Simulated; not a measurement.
# Li6Au2YPd2Sn, a composed functional: a self-consistent calculation at fixed positions

Program: an electronic-structure code (development build), plane waves with its own PAW datasets. The cell is a stack of two films. It was generated, and needn't be a real material.

## Input

Lengths are in Å, energies in eV and positions fractional. Keys for the starting density, mixing and convergence are left out.

```yaml
crystal:
  lattice:
    - [4.592429, 0.030556, -0.13441]
    - [-0.030556, -4.541758, -0.076366]
    - [-0.297451, 0.168999, 10.179118]
  atoms:
    - { symbol: Li, position: [0.150518, 0.779438, 0.067159] }
    - { symbol: Li, position: [0.641029, 0.299339, 0.34861] }
    - { symbol: Li, position: [0.613591, 0.284563, 0.042128] }
    - { symbol: Li, position: [0.15907, 0.750061, 0.366634] }
    - { symbol: Li, position: [0.734284, 0.799627, 0.207867] }
    - { symbol: Li, position: [0.162568, 0.248508, 0.493947] }
    - { symbol: Au, position: [0.195239, 0.206653, 0.225217] }
    - { symbol: Au, position: [0.687716, 0.794149, 0.513869] }
    - { symbol: "Y", position: [0.251381, 0.804124, 0.71477] }
    - { symbol: Pd, position: [0.762656, 0.72249, 0.925503], spin: 1.0 }
    - { symbol: Pd, position: [0.246012, 0.365123, 0.918475], spin: 1.0 }
    - { symbol: Sn, position: [0.74113, 0.342692, 0.717152] }
kpoints:
  mp_grid: { grid: [4, 4, 2], shift: [0.5, 0.0, 0.0] }
magnetization:
  spin_polarized: true
scf:
  occupations: { method: fermi_dirac }
hamiltonian:
  pseudopotentials: { kind: paw }
  xc:
    exchange: { pbe: { weight: 1.0, kappa: 0.87, mu: 0.1406 } }
    correlation: lda
basis:
  ecutwfc: 420
```

## Result

- Free energy: -51251.4051 eV per cell, -4270.9504 eV per atom (its zero depends on the PAW datasets)
- Energy extrapolated to zero smearing: -51251.3237 eV per cell
- Valence electrons: 117
- k-points at the start of the run: 16
- Spin: collinear, with every site's spin moment under 0.01 μB

Electrons near each atom are the smooth valence density's integral over a sphere (radii in Å: Li 1.40, Au 1.40, Y 1.40, Pd 1.40, Sn 1.40). The spheres may overlap, only waves up to 11 Å⁻¹ are summed, and the values aren't ionic charges.

| Atom | Electrons |
|---|---|
| Li 1 | 3.17 |
| Li 2 | 2.89 |
| Li 3 | 3.29 |
| Li 4 | 2.85 |
| Li 5 | 2.63 |
| Li 6 | 2.65 |
| Au 7 | 17.88 |
| Au 8 | 17.86 |
| Y 9 | 8.86 |
| Pd 10 | 17.33 |
| Pd 11 | 17.31 |
| Sn 12 | 12.33 |

Long-wave Fourier components of the smooth valence density, as its integral over the cell times exp(-iG·r), in electrons:

| h k l | d, Å | Re | Im |
|---|---|---|---|
| 0 0 1 | 10.162 | 10.0 | 13.6 |
| 0 0 2 | 5.081 | 3.01 | 10.6 |
| 1 0 0 | 4.586 | 0.54 | 2.67 |
| 0 1 0 | 4.540 | -7.48 | 1.61 |
| 1 0 -1 | 4.276 | 22.1 | -8.61 |
| 0 1 -1 | 4.198 | -0.54 | 2.40 |
| 0 1 1 | 4.093 | -24.8 | -22.9 |
| 1 0 1 | 4.091 | -9.47 | -18.3 |
| 1 0 -2 | 3.509 | -7.83 | 17.5 |
| 0 1 -2 | 3.444 | -0.39 | 35.9 |
| 0 0 3 | 3.387 | -4.52 | 24.2 |
| 0 1 2 | 3.329 | -6.08 | 14.4 |
| 1 0 2 | 3.309 | -5.77 | 18.3 |
| 1 -1 0 | 3.251 | 29.6 | 2.91 |

This state isn't known to be the ground state.
